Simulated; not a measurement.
# O6WBa2Pd, a composed functional: a self-consistent calculation at fixed positions

Program: an electronic-structure code (development build), plane waves with its own PAW datasets. The cell is a known structure type with other elements put in, at an estimated volume. It was generated, and needn't be a real material.

## Input

Lengths are in Å, energies in eV and positions fractional. Keys for the starting density, mixing and convergence are left out.

```yaml
crystal:
  lattice:
    - [0.0, 4.07258363, 4.07258363]
    - [4.07258363, 0.0, 4.07258363]
    - [4.07258363, 4.07258363, 0.0]
  atoms:
    - { symbol: O, position: [0.77, 0.23, 0.23] }
    - { symbol: O, position: [0.23, 0.77, 0.23] }
    - { symbol: O, position: [0.23, 0.77, 0.77] }
    - { symbol: O, position: [0.77, 0.23, 0.77] }
    - { symbol: O, position: [0.23, 0.23, 0.77] }
    - { symbol: O, position: [0.77, 0.77, 0.23] }
    - { symbol: W, position: [0.0, 0.0, 0.0] }
    - { symbol: Ba, position: [0.25, 0.25, 0.25] }
    - { symbol: Ba, position: [0.75, 0.75, 0.75] }
    - { symbol: Pd, position: [0.5, 0.5, 0.5] }
kpoints:
  mp_grid: { grid: [4, 4, 4], shift: [0.0, 0.0, 0.0] }
magnetization:
  spin_polarized: false
scf:
  occupations: { method: methfessel_paxton, width: 0.0273 }
  lower_state_search: "off"
hamiltonian:
  pseudopotentials: { kind: paw }
  xc:
    exchange: { pbe: { weight: 1.0, kappa: 0.62, mu: 0.2244 } }
    correlation: { pbe: { weight: 1.0, beta: 0.0778 } }
basis:
  ecutwfc: 420
```

## Result

- Free energy: -32638.3445 eV per cell, -3263.8344 eV per atom (its zero depends on the PAW datasets)
- Energy extrapolated to zero smearing: -32638.3439 eV per cell
- Valence electrons: 88
- k-points at the start of the run: 8
- Spin: not polarised

Electrons near each atom are the smooth valence density's integral over a sphere (radii in Å: O 0.95, W 1.40, Ba 1.40, Pd 1.40). The spheres may overlap, only waves up to 11 Å⁻¹ are summed, and the values aren't ionic charges.

| Atom | Electrons |
|---|---|
| O 1 | 5.75 |
| O 2 | 5.75 |
| O 3 | 5.75 |
| O 4 | 5.75 |
| O 5 | 5.75 |
| O 6 | 5.75 |
| W 7 | 14.09 |
| Ba 8 | 7.39 |
| Ba 9 | 7.39 |
| Pd 10 | 17.22 |

Long-wave Fourier components of the smooth valence density, as its integral over the cell times exp(-iG·r), in electrons:

| h k l | d, Å | Re | Im |
|---|---|---|---|
| 0 0 1 | 4.703 | -0.48 | 0.00 |
| 0 1 0 | 4.703 | -0.48 | 0.00 |
| 1 0 0 | 4.703 | -0.48 | 0.00 |
| 1 1 1 | 4.703 | -0.48 | 0.00 |
| 0 1 1 | 4.073 | 23.3 | 0.00 |
| 1 0 1 | 4.073 | 23.3 | 0.00 |
| 1 1 0 | 4.073 | 23.3 | 0.00 |
| 0 1 -1 | 2.880 | 16.1 | 0.00 |
| 1 0 -1 | 2.880 | 16.1 | 0.00 |
| 1 1 2 | 2.880 | 16.1 | 0.00 |
| 1 2 1 | 2.880 | 16.1 | 0.00 |
| 1 -1 0 | 2.880 | 16.1 | 0.00 |
| 2 1 1 | 2.880 | 16.1 | 0.00 |
| 0 1 2 | 2.456 | -5.05 | 0.00 |

This state isn't known to be the ground state.
